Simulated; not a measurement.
# Cu2O4Li2, r2SCAN: a self-consistent calculation at fixed positions

Program: an electronic-structure code (development build), plane waves with its own PAW datasets. The cell is a known structure type with other elements put in, at an estimated volume. It was generated, and needn't be a real material.

## Input

Lengths are in Å, energies in eV and positions fractional. Keys for the starting density, mixing and convergence are left out.

```yaml
crystal:
  lattice:
    - [2.69777654, 0.0, 0.0]
    - [-1.34888827, 2.33634745, 0.0]
    - [0.0, 0.0, 10.63316543]
  atoms:
    - { symbol: Cu, position: [0.6667, 0.3333, 0.25], spin: 1.0 }
    - { symbol: Cu, position: [0.3334, 0.6667, 0.75], spin: 1.0 }
    - { symbol: O, position: [0.3333, 0.6667, 0.1418], spin: 0.0 }
    - { symbol: O, position: [0.6666, 0.3333, 0.6418], spin: 0.0 }
    - { symbol: O, position: [0.3333, 0.6667, 0.3582], spin: 0.0 }
    - { symbol: O, position: [0.6667, 0.3334, 0.8582], spin: 0.0 }
    - { symbol: Li, position: [0.0, 0.0, 0.0], spin: 0.0 }
    - { symbol: Li, position: [0.0, 0.0, 0.5], spin: 0.0 }
kpoints:
  mp_grid: { grid: [8, 8, 2], shift: [0.0, 0.0, 0.0] }
magnetization:
  spin_polarized: true
scf:
  occupations: { method: fermi_dirac }
hamiltonian:
  pseudopotentials: { kind: paw }
  xc: r2scan
basis:
  ecutwfc: 500
```

## Result

- Free energy: -15943.5771 eV per cell, -1992.9471 eV per atom (its zero depends on the PAW datasets)
- Energy extrapolated to zero smearing: -15943.5381 eV per cell
- Valence electrons: 68
- k-points at the start of the run: 68
- Spin: collinear
- Total spin moment of the cell: about 4.0 μB

Electrons near each atom are the smooth valence density's integral over a sphere (radii in Å: Cu 1.40, O 0.95, Li 1.40). The spheres may overlap, only waves up to 11 Å⁻¹ are summed, and the values aren't ionic charges. The spin moments are the program's own, from other spheres that don't overlap.

| Atom | Electrons | Spin moment, μB |
|---|---|---|
| Cu 1 | 19.86 | 0.91 |
| Cu 2 | 19.86 | 0.91 |
| O 3 | 5.72 | 0.52 |
| O 4 | 5.72 | 0.52 |
| O 5 | 5.72 | 0.52 |
| O 6 | 5.72 | 0.52 |
| Li 7 | 3.18 | 0.01 |
| Li 8 | 3.18 | 0.01 |

Long-wave Fourier components of the smooth valence density, as its integral over the cell times exp(-iG·r), in electrons:

| h k l | d, Å | Re | Im |
|---|---|---|---|
| 0 0 2 | 5.317 | -34.0 | 0.00 |
| 0 0 4 | 2.658 | 15.6 | 0.00 |
| 0 1 0 | 2.336 | -16.6 | 0.00 |
| 1 0 0 | 2.336 | -16.7 | 0.00 |
| 1 -1 0 | 2.336 | -16.7 | 0.00 |
| 0 1 1 | 2.282 | -12.0 | 0.00 |
| 0 1 -1 | 2.282 | 12.0 | 0.00 |
| 1 0 1 | 2.282 | 12.0 | -0.01 |
| 1 0 -1 | 2.282 | -12.0 | 0.01 |
| 1 -1 1 | 2.282 | -12.0 | 0.01 |
| 1 -1 -1 | 2.282 | 12.0 | -0.01 |
| 0 1 2 | 2.139 | 16.4 | 0.00 |
| 0 1 -2 | 2.139 | 16.4 | 0.00 |
| 1 0 2 | 2.139 | 16.4 | 0.00 |

This state isn't known to be the ground state.
